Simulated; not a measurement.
# TaF3, r2SCANh: a self-consistent calculation at fixed positions

Program: an electronic-structure code (development build), plane waves with its own PAW datasets. The cell matches entry 2311073 of the Crystallography Open Database, at 0.986 times its volume per atom.

## Input

Lengths are in Å, energies in eV and positions fractional. Keys for the starting density, mixing and convergence are left out.

```yaml
crystal:
  lattice:
    - [3.883156, 0.0, 0.0]
    - [0.0, 3.883156, 0.0]
    - [0.0, 0.0, 3.883156]
  atoms:
    - { symbol: Ta, position: [0.0, 0.0, 0.0] }
    - { symbol: F, position: [0.5, 0.0, 0.0] }
    - { symbol: F, position: [0.0, 0.5, 0.0] }
    - { symbol: F, position: [0.0, 0.0, 0.5] }
kpoints:
  mp_grid: { grid: [3, 3, 3], shift: [0, 0, 0] }
magnetization:
  spin_polarized: false
scf:
  occupations: { method: fermi_dirac, width: 0.1028 }
hamiltonian:
  pseudopotentials: { kind: paw }
  xc: r2scanh
basis:
  ecutwfc: 500
```

## Result

The hybrid ran on the mesh above. Its free energy and density were then corrected to a 5×5×5 mesh, by adding the change that an r2SCAN run showed between the two meshes.

- Free energy: -12372.0187 eV per cell, -3093.0047 eV per atom (its zero depends on the PAW datasets)
- Valence electrons: 34
- k-points at the start of the run: 4
- Spin: not polarised

Electrons near each atom are the smooth valence density's integral over a sphere (radii in Å: Ta 1.40, F 0.96). The spheres may overlap, only waves up to 11 Å⁻¹ are summed, and the values aren't ionic charges.

| Atom | Electrons |
|---|---|
| Ta 1 | 12.26 |
| F 2 | 6.89 |
| F 3 | 6.89 |
| F 4 | 6.89 |

Long-wave Fourier components of the smooth valence density, as its integral over the cell times exp(-iG·r), in electrons:

| h k l | d, Å | Re | Im |
|---|---|---|---|
| 0 0 1 | 3.883 | 14.4 | 0.00 |
| 0 1 0 | 3.883 | 14.4 | 0.00 |
| 1 0 0 | 3.883 | 14.4 | 0.00 |
| 0 1 1 | 2.746 | 0.74 | 0.00 |
| 0 1 -1 | 2.746 | 0.74 | 0.00 |
| 1 0 1 | 2.746 | 0.74 | 0.00 |
| 1 0 -1 | 2.746 | 0.74 | 0.00 |
| 1 1 0 | 2.746 | 0.74 | 0.00 |
| 1 -1 0 | 2.746 | 0.74 | 0.00 |
| 1 1 1 | 2.242 | -9.00 | 0.00 |
| 1 1 -1 | 2.242 | -9.00 | 0.00 |
| 1 -1 1 | 2.242 | -9.00 | 0.00 |
| 1 -1 -1 | 2.242 | -9.00 | 0.00 |
| 0 0 2 | 1.942 | 15.0 | 0.00 |

This state isn't known to be the ground state.
